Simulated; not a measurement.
# Li2PtFe, PBE: a self-consistent calculation at fixed positions

Program: an electronic-structure code (development build), plane waves with its own PAW datasets. The cell is a known structure type with other elements put in, then strained and with its atoms displaced. It was generated, and needn't be a real material.

## Input

Lengths are in Å, energies in eV and positions fractional. Keys for the starting density, mixing and convergence are left out.

```yaml
crystal:
  lattice:
    - [0.07276, 2.976678, 2.932965]
    - [2.845451, 0.075616, 2.930109]
    - [2.858805, 2.987175, 0.062263]
  atoms:
    - { symbol: Li, position: [0.224156, 0.22772, 0.28034] }
    - { symbol: Li, position: [0.445168, 0.544307, 0.503821] }
    - { symbol: Pt, position: [0.731703, 0.740034, 0.733855] }
    - { symbol: Fe, position: [0.013408, 0.979609, 0.995637] }
kpoints:
  mp_grid: { grid: [6, 6, 5], shift: [0.0, 0.0, 0.5] }
magnetization:
  spin_polarized: false
scf:
  occupations: { method: fermi_dirac }
  lower_state_search: "off"
hamiltonian:
  pseudopotentials: { kind: paw }
  xc: pbe
basis:
  ecutwfc: 420
```

## Result

- Free energy: -17412.8262 eV per cell, -4353.2066 eV per atom (its zero depends on the PAW datasets)
- Energy extrapolated to zero smearing: -17412.7276 eV per cell
- Valence electrons: 40
- k-points at the start of the run: 92
- Spin: not polarised

Electrons near each atom are the smooth valence density's integral over a sphere (radii in Å: Li 1.40, Pt 1.40, Fe 1.40). The spheres may overlap, only waves up to 11 Å⁻¹ are summed, and the values aren't ionic charges.

| Atom | Electrons |
|---|---|
| Li 1 | 3.24 |
| Li 2 | 3.46 |
| Pt 3 | 17.14 |
| Fe 4 | 15.89 |

Long-wave Fourier components of the smooth valence density, as its integral over the cell times exp(-iG·r), in electrons:

| h k l | d, Å | Re | Im |
|---|---|---|---|
| 1 1 1 | 3.413 | 13.3 | -8.79 |
| 0 0 1 | 3.317 | 8.45 | 10.2 |
| 1 0 0 | 3.298 | 9.08 | 7.98 |
| 0 1 0 | 3.297 | 9.53 | 11.8 |
| 1 0 1 | 2.943 | 0.83 | -2.30 |
| 1 1 0 | 2.899 | 0.99 | -1.80 |
| 0 1 1 | 2.814 | 0.78 | -0.41 |
| 2 1 1 | 2.088 | 17.9 | 3.47 |
| 1 1 2 | 2.065 | 17.8 | 3.23 |
| 0 1 -1 | 2.043 | 17.9 | 0.71 |
| 1 2 1 | 2.040 | 17.4 | 3.90 |
| 1 -1 0 | 2.005 | 17.2 | -0.55 |
| 1 0 -1 | 1.999 | 17.4 | 0.19 |
| 2 1 2 | 1.794 | 3.85 | 2.71 |

This state isn't known to be the ground state.
